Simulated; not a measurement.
# RhEu, PBE +U: a self-consistent calculation at fixed positions

Program: an electronic-structure code (development build), plane waves with its own PAW datasets. The cell is a known structure type with other elements put in, at an estimated volume. It was generated, and needn't be a real material.

## Input

Lengths are in Å, energies in eV and positions fractional. Keys for the starting density, mixing and convergence are left out.

```yaml
crystal:
  lattice:
    - [0.0, 2.8754516, 2.8754516]
    - [2.8754516, 0.0, 2.8754516]
    - [2.8754516, 2.8754516, 0.0]
  atoms:
    - { symbol: Rh, position: [0.5, 0.5, 0.5] }
    - { symbol: Eu, position: [0.0, 0.0, 0.0] }
kpoints:
  mp_grid: { grid: [5, 5, 5], shift: [0.0, 0.0, 0.0] }
magnetization:
  spin_polarized: true
scf:
  occupations: { method: methfessel_paxton, width: 0.0354 }
hamiltonian:
  pseudopotentials: { kind: paw }
  xc: pbe
  hubbard:
    projectors: all-electron-ortho-atomic
    sites: [{ species: Eu, l: f, u_eff: 2.46 }]
basis:
  ecutwfc: 420
```

## Result

- Free energy: -15169.1008 eV per cell, -7584.5504 eV per atom (its zero depends on the PAW datasets)
- Energy extrapolated to zero smearing: -15169.1007 eV per cell
- Valence electrons: 34
- k-points at the start of the run: 63 (the crystal's symmetry wasn't imposed)
- Spin: collinear
- Total spin moment of the cell: about 6.7 μB

Electrons near each atom are the smooth valence density's integral over a sphere (radii in Å: Rh 1.40, Eu 1.40). The spheres may overlap, only waves up to 11 Å⁻¹ are summed, and the values aren't ionic charges. The spin moments are the program's own, from other spheres that don't overlap.

| Atom | Electrons | Spin moment, μB |
|---|---|---|
| Rh 1 | 16.25 | -0.21 |
| Eu 2 | 14.93 | 6.59 |

Eigenvalues of the Hubbard occupation matrices (spin up; spin down):

- Eu 2 4f: 0.72 0.97 0.97 0.99 0.99 0.99 1.00; 0.00 0.00 0.00 0.00 0.01 0.01 0.01

Long-wave Fourier components of the smooth valence density, as its integral over the cell times exp(-iG·r), in electrons:

| h k l | d, Å | Re | Im |
|---|---|---|---|
| 0 0 1 | 3.320 | -1.11 | 0.00 |
| 0 1 0 | 3.320 | -1.11 | 0.00 |
| 1 0 0 | 3.320 | -1.11 | 0.00 |
| 1 1 1 | 3.320 | -1.11 | 0.00 |
| 0 1 1 | 2.876 | 19.7 | 0.00 |
| 1 0 1 | 2.876 | 19.7 | 0.00 |
| 1 1 0 | 2.876 | 19.7 | 0.00 |
| 0 1 -1 | 2.033 | 13.0 | 0.00 |
| 1 0 -1 | 2.033 | 13.0 | 0.00 |
| 1 1 2 | 2.033 | 13.0 | 0.00 |
| 1 2 1 | 2.033 | 13.0 | 0.00 |
| 1 -1 0 | 2.033 | 13.0 | 0.00 |
| 2 1 1 | 2.033 | 13.0 | 0.00 |
| 0 1 2 | 1.734 | -0.64 | 0.00 |

This state isn't known to be the ground state.
